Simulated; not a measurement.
# Pt3Ce3N3, PBEsol with on-site exact exchange: a self-consistent calculation at fixed positions

Program: an electronic-structure code (development build), plane waves with its own PAW datasets. The cell is a known structure type with other elements put in, at an estimated volume. It was generated, and needn't be a real material.

## Input

Lengths are in Å, energies in eV and positions fractional. Keys for the starting density, mixing and convergence are left out.

```yaml
crystal:
  lattice:
    - [7.20990596, 0.0, 0.0]
    - [-3.60495298, 6.24396698, 0.0]
    - [0.0, 0.0, 3.95168737]
  atoms:
    - { symbol: Pt, position: [0.0, 0.0, 0.0], spin: 0.0 }
    - { symbol: Ce, position: [0.41444, 0.0, 0.0], spin: 1.0 }
    - { symbol: Ce, position: [0.58556, 0.58556, 0.0], spin: 1.0 }
    - { symbol: Ce, position: [0.0, 0.41444, 0.0], spin: 1.0 }
    - { symbol: "N", position: [0.7612, 0.0, 0.5], spin: 0.0 }
    - { symbol: "N", position: [0.2388, 0.2388, 0.5], spin: 0.0 }
    - { symbol: "N", position: [0.0, 0.7612, 0.5], spin: 0.0 }
    - { symbol: Pt, position: [0.6667, 0.3333, 0.5], spin: 0.0 }
    - { symbol: Pt, position: [0.3333, 0.6667, 0.5], spin: 0.0 }
kpoints:
  mp_grid: { grid: [3, 3, 5], shift: [0.0, 0.0, 0.0] }
magnetization:
  spin_polarized: true
scf:
  occupations: { method: fermi_dirac }
hamiltonian:
  pseudopotentials: { kind: paw }
  xc: pbesol
  hubbard:
    projectors: all-electron-ortho-atomic
    sites: [{ species: Ce, l: f, exx: { coeff: 0.22 } }]
basis:
  ecutwfc: 420
```

## Result

- Free energy: -57733.4223 eV per cell, -6414.8247 eV per atom (its zero depends on the PAW datasets)
- Energy extrapolated to zero smearing: -57733.3385 eV per cell
- Valence electrons: 105
- k-points at the start of the run: 12
- Spin: collinear
- Total spin moment of the cell: about 3.0 μB

Electrons near each atom are the smooth valence density's integral over a sphere (radii in Å: Pt 1.40, Ce 1.40, N 1.02). The spheres may overlap, only waves up to 11 Å⁻¹ are summed, and the values aren't ionic charges. The spin moments are the program's own, from other spheres that don't overlap.

| Atom | Electrons | Spin moment, μB |
|---|---|---|
| Pt 1 | 16.65 | 0.01 |
| Ce 2 | 9.33 | 0.94 |
| Ce 3 | 9.33 | 0.94 |
| Ce 4 | 9.33 | 0.94 |
| N 5 | 4.28 | -0.02 |
| N 6 | 4.28 | -0.02 |
| N 7 | 4.28 | -0.02 |
| Pt 8 | 17.04 | 0.00 |
| Pt 9 | 17.04 | 0.00 |

Long-wave Fourier components of the smooth valence density, as its integral over the cell times exp(-iG·r), in electrons:

| h k l | d, Å | Re | Im |
|---|---|---|---|
| 1 0 0 | 6.244 | -1.45 | 0.00 |
| 0 1 0 | 6.244 | -1.45 | 0.00 |
| 1 -1 0 | 6.244 | -1.47 | 0.00 |
| 0 0 1 | 3.952 | -5.64 | 0.00 |
| 1 1 0 | 3.605 | 27.1 | -4.36 |
| 2 -1 0 | 3.605 | 27.1 | 4.36 |
| 1 -2 0 | 3.605 | 27.1 | -4.36 |
| 0 1 1 | 3.339 | 15.8 | 0.00 |
| 0 1 -1 | 3.339 | 15.8 | 0.00 |
| 1 0 1 | 3.339 | 15.8 | 0.00 |
| 1 0 -1 | 3.339 | 15.8 | 0.00 |
| 1 -1 1 | 3.339 | 15.9 | 0.00 |
| 1 -1 -1 | 3.339 | 15.9 | 0.00 |
| 2 0 0 | 3.122 | 6.03 | 0.00 |

This state isn't known to be the ground state. An open f shell has many self-consistent states, and a run often ends in a higher one.
